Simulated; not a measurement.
# Rb4Ru4Te4, LDA: a self-consistent calculation at fixed positions

Program: an electronic-structure code (development build), plane waves with its own PAW datasets. The cell is a known structure type with other elements put in, at an estimated volume. It was generated, and needn't be a real material.

## Input

Lengths are in Å, energies in eV and positions fractional. Keys for the starting density, mixing and convergence are left out.

```yaml
crystal:
  lattice:
    - [6.547074, 0.0, 0.0]
    - [0.0, 4.431005, 0.0]
    - [0.0, 0.0, 13.542615]
  atoms:
    - { symbol: Rb, position: [0.37413, 0.25, 0.65349] }
    - { symbol: Rb, position: [0.12587, 0.75, 0.15349] }
    - { symbol: Rb, position: [0.87413, 0.25, 0.84651] }
    - { symbol: Rb, position: [0.62587, 0.75, 0.34651] }
    - { symbol: Ru, position: [0.92535, 0.25, 0.53337] }
    - { symbol: Ru, position: [0.57465, 0.75, 0.03337] }
    - { symbol: Ru, position: [0.42535, 0.25, 0.96663] }
    - { symbol: Ru, position: [0.07465, 0.75, 0.46663] }
    - { symbol: Te, position: [0.17383, 0.25, 0.3779] }
    - { symbol: Te, position: [0.32617, 0.75, 0.8779] }
    - { symbol: Te, position: [0.67383, 0.25, 0.1221] }
    - { symbol: Te, position: [0.82617, 0.75, 0.6221] }
kpoints:
  mp_grid: { grid: [3, 4, 2], shift: [0.0, 0.5, 0.5] }
magnetization:
  spin_polarized: false
scf:
  occupations: { method: fermi_dirac }
  lower_state_search: "off"
hamiltonian:
  pseudopotentials: { kind: paw }
  xc: lda
basis:
  ecutwfc: 420
```

## Result

- Free energy: -63024.8559 eV per cell, -5252.0713 eV per atom (its zero depends on the PAW datasets)
- Energy extrapolated to zero smearing: -63024.6677 eV per cell
- Valence electrons: 164
- k-points at the start of the run: 4
- Spin: not polarised

Electrons near each atom are the smooth valence density's integral over a sphere (radii in Å: Rb 1.40, Ru 1.40, Te 1.40). The spheres may overlap, only waves up to 11 Å⁻¹ are summed, and the values aren't ionic charges.

| Atom | Electrons |
|---|---|
| Rb 1 | 7.45 |
| Rb 2 | 7.45 |
| Rb 3 | 7.45 |
| Rb 4 | 7.45 |
| Ru 5 | 15.18 |
| Ru 6 | 15.18 |
| Ru 7 | 15.18 |
| Ru 8 | 15.18 |
| Te 9 | 14.25 |
| Te 10 | 14.25 |
| Te 11 | 14.25 |
| Te 12 | 14.25 |

Long-wave Fourier components of the smooth valence density, as its integral over the cell times exp(-iG·r), in electrons:

| h k l | d, Å | Re | Im |
|---|---|---|---|
| 0 0 2 | 6.771 | 44.4 | 0.00 |
| 1 0 1 | 5.894 | -55.4 | 0.00 |
| 1 0 -1 | 5.894 | -55.4 | 0.00 |
| 1 0 2 | 4.707 | 37.4 | 0.00 |
| 1 0 -2 | 4.707 | -37.4 | 0.00 |
| 0 1 1 | 4.211 | -3.73 | 0.00 |
| 0 1 -1 | 4.211 | 3.73 | 0.00 |
| 1 0 3 | 3.716 | -33.3 | 0.00 |
| 1 0 -3 | 3.716 | -33.3 | 0.00 |
| 1 1 1 | 3.542 | 15.9 | 0.00 |
| 1 1 -1 | 3.542 | 15.9 | 0.00 |
| 1 -1 1 | 3.542 | -15.9 | 0.00 |
| 1 -1 -1 | 3.542 | -15.9 | 0.00 |
| 0 0 4 | 3.386 | -27.3 | 0.00 |

This state isn't known to be the ground state.
